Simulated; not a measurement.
# Ca3BeOSb2, r2SCAN: a self-consistent calculation at fixed positions

Program: an electronic-structure code (development build), plane waves with its own PAW datasets. The cell is a crystal's, with a point defect. It was generated, and needn't be a real material.

## Input

Lengths are in Å, energies in eV and positions fractional. Keys for the starting density, mixing and convergence are left out.

```yaml
crystal:
  lattice:
    - [0.006009, 4.45952, -0.098517]
    - [4.410908, 0.006009, 0.024433]
    - [2.165772, 2.40488, -7.916064]
  atoms:
    - { symbol: Ca, position: [0.465856, 0.970511, 0.977101] }
    - { symbol: Ca, position: [0.990608, 0.525641, 0.982409] }
    - { symbol: Be, position: [0.315821, 0.396734, 0.349219] }
    - { symbol: Ca, position: [0.666044, 0.645153, 0.651319] }
    - { symbol: O, position: [0.405887, 0.386887, 0.023968] }
    - { symbol: Sb, position: [0.113652, 0.07307, 0.685701] }
    - { symbol: Sb, position: [0.819783, 0.841898, 0.308445] }
kpoints:
  mp_grid: { grid: [4, 4, 3], shift: [0.0, 0.5, 0.0] }
magnetization:
  spin_polarized: false
scf:
  occupations: { method: methfessel_paxton, width: 0.0114 }
  lower_state_search: "off"
hamiltonian:
  pseudopotentials: { kind: paw }
  xc: r2scan
basis:
  ecutwfc: 500
```

## Result

- Free energy: -19128.9813 eV per cell, -2732.7116 eV per atom (its zero depends on the PAW datasets)
- Energy extrapolated to zero smearing: -19128.9813 eV per cell
- Valence electrons: 68
- k-points at the start of the run: 24
- Spin: not polarised

Electrons near each atom are the smooth valence density's integral over a sphere (radii in Å: Ca 1.40, Be 1.31, O 0.95, Sb 1.40). The spheres may overlap, only waves up to 11 Å⁻¹ are summed, and the values aren't ionic charges.

| Atom | Electrons |
|---|---|
| Ca 1 | 8.84 |
| Ca 2 | 8.74 |
| Be 3 | 1.12 |
| Ca 4 | 8.59 |
| O 5 | 5.74 |
| Sb 6 | 13.36 |
| Sb 7 | 13.19 |

Long-wave Fourier components of the smooth valence density, as its integral over the cell times exp(-iG·r), in electrons:

| h k l | d, Å | Re | Im |
|---|---|---|---|
| 0 0 1 | 7.873 | 6.95 | 7.12 |
| 1 0 1 | 4.338 | 3.57 | -6.70 |
| 0 1 0 | 4.260 | 7.21 | 8.59 |
| 1 0 0 | 4.239 | 5.19 | 4.08 |
| 0 1 1 | 4.235 | 0.40 | -3.88 |
| 0 0 2 | 3.937 | 0.16 | -4.36 |
| 1 0 2 | 3.473 | -16.8 | -6.43 |
| 0 1 -1 | 3.395 | -13.4 | -6.27 |
| 0 1 2 | 3.358 | -17.5 | -3.84 |
| 1 0 -1 | 3.326 | -15.4 | -8.13 |
| 1 1 1 | 3.140 | 12.6 | 10.7 |
| 1 -1 0 | 3.130 | 17.4 | -3.55 |
| 1 -1 1 | 2.948 | -12.2 | 0.71 |
| 1 1 2 | 2.940 | -21.6 | -2.35 |

This state isn't known to be the ground state.
